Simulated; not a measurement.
# Sb3Sn4, PBE: a self-consistent calculation at fixed positions

Program: an electronic-structure code (development build), plane waves with its own PAW datasets. The cell is a known structure type with other elements put in, then strained and with its atoms displaced. It was generated, and needn't be a real material.

## Input

Lengths are in Å, energies in eV and positions fractional. Keys for the starting density, mixing and convergence are left out.

```yaml
crystal:
  lattice:
    - [0.695023, -4.134804, 0.005638]
    - [0.017461, 2.13455, -3.576745]
    - [12.748674, 0.047287, -0.032856]
  atoms:
    - { symbol: Sb, position: [0.96365, 0.942682, 0.006578] }
    - { symbol: Sn, position: [0.730751, 0.8654, 0.421759] }
    - { symbol: Sn, position: [0.380965, 0.151238, 0.555884] }
    - { symbol: Sn, position: [0.453972, 0.693209, 0.874035] }
    - { symbol: Sn, position: [0.539812, 0.291447, 0.134517] }
    - { symbol: Sb, position: [0.099843, 0.550843, 0.287561] }
    - { symbol: Sb, position: [0.845579, 0.450317, 0.717021] }
kpoints:
  mp_grid: { grid: [5, 5, 2], shift: [0.5, 0.0, 0.5] }
magnetization:
  spin_polarized: false
scf:
  occupations: { method: fermi_dirac }
  lower_state_search: "off"
hamiltonian:
  pseudopotentials: { kind: paw }
  xc: pbe
basis:
  ecutwfc: 420
```

## Result

- Free energy: -43549.0558 eV per cell, -6221.2937 eV per atom (its zero depends on the PAW datasets)
- Energy extrapolated to zero smearing: -43549.0066 eV per cell
- Valence electrons: 101
- k-points at the start of the run: 25
- Spin: not polarised

Electrons near each atom are the smooth valence density's integral over a sphere (radii in Å: Sb 1.40, Sn 1.40). The spheres may overlap, only waves up to 11 Å⁻¹ are summed, and the values aren't ionic charges.

| Atom | Electrons |
|---|---|
| Sb 1 | 13.28 |
| Sn 2 | 12.34 |
| Sn 3 | 12.25 |
| Sn 4 | 12.26 |
| Sn 5 | 12.29 |
| Sb 6 | 13.15 |
| Sb 7 | 13.07 |

Long-wave Fourier components of the smooth valence density, as its integral over the cell times exp(-iG·r), in electrons:

| h k l | d, Å | Re | Im |
|---|---|---|---|
| 0 0 1 | 12.509 | 1.96 | -2.71 |
| 0 0 2 | 6.255 | 3.76 | 1.92 |
| 0 0 3 | 4.170 | 2.86 | -2.00 |
| 1 -1 0 | 3.612 | 0.48 | -6.75 |
| 1 0 1 | 3.601 | -1.76 | -4.79 |
| 0 1 0 | 3.573 | -3.78 | 2.77 |
| 1 -1 1 | 3.555 | 9.69 | 1.10 |
| 1 0 0 | 3.549 | -2.11 | 7.23 |
| 0 1 1 | 3.536 | -1.46 | 2.51 |
| 1 -1 -1 | 3.390 | 5.77 | 2.95 |
| 1 0 2 | 3.379 | -7.58 | 3.95 |
| 0 1 -1 | 3.343 | 0.07 | 6.32 |
| 1 -1 2 | 3.256 | -3.77 | 2.18 |
| 0 1 2 | 3.255 | 3.74 | 1.99 |

This state isn't known to be the ground state.
